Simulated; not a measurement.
# Os, PBE: a self-consistent calculation at fixed positions

Program: an electronic-structure code (development build), plane waves with its own PAW datasets. The system is an isolated atom, molecule or cluster in a periodic box.

## Input

Lengths are in Å, energies in eV and positions fractional. Keys for the starting density, mixing and convergence are left out.

```yaml
crystal:
  lattice:
    - [8.949956, 0.0, 0.0]
    - [0.0, 9.527642, 0.0]
    - [0.0, 0.0, 9.135741]
  atoms:
    - { symbol: Os, position: [0.933385, 0.276234, 0.196792] }
kpoints:
  mp_grid: { grid: [1, 1, 1], shift: [0.0, 0.0, 0.0] }
magnetization:
  spin_polarized: false
scf:
  occupations: { method: fermi_dirac }
  lower_state_search: "off"
hamiltonian:
  pseudopotentials: { kind: paw }
  xc: pbe
basis:
  ecutwfc: 420
```

## Result

- Free energy: -11374.2912 eV per cell, -11374.2912 eV per atom (its zero depends on the PAW datasets)
- Energy extrapolated to zero smearing: -11373.9207 eV per cell
- Valence electrons: 16
- k-points at the start of the run: 1
- Spin: not polarised

Electrons near each atom are the smooth valence density's integral over a sphere (radii in Å: Os 1.40). The spheres may overlap, only waves up to 11 Å⁻¹ are summed, and the values aren't ionic charges.

| Atom | Electrons |
|---|---|
| Os 1 | 14.05 |

Long-wave Fourier components of the smooth valence density, as its integral over the cell times exp(-iG·r), in electrons:

| h k l | d, Å | Re | Im |
|---|---|---|---|
| 0 1 0 | 9.528 | -2.45 | -14.7 |
| 0 0 1 | 9.136 | 4.88 | -14.0 |
| 1 0 0 | 8.950 | 13.5 | 6.02 |
| 0 1 1 | 6.594 | -13.7 | -2.35 |
| 0 1 -1 | 6.594 | 12.2 | -6.67 |
| 1 1 0 | 6.523 | 3.49 | -13.5 |
| 1 -1 0 | 6.523 | -7.65 | 11.6 |
| 1 0 1 | 6.393 | 9.45 | -10.1 |
| 1 0 -1 | 6.393 | -1.16 | 13.8 |
| 1 1 1 | 5.309 | -10.8 | -7.21 |
| 1 1 -1 | 5.309 | 13.0 | -1.05 |
| 1 -1 1 | 5.309 | 7.90 | 10.3 |
| 1 -1 -1 | 5.309 | -12.6 | -3.20 |
| 0 2 0 | 4.764 | -11.7 | 4.02 |

This state isn't known to be the ground state.
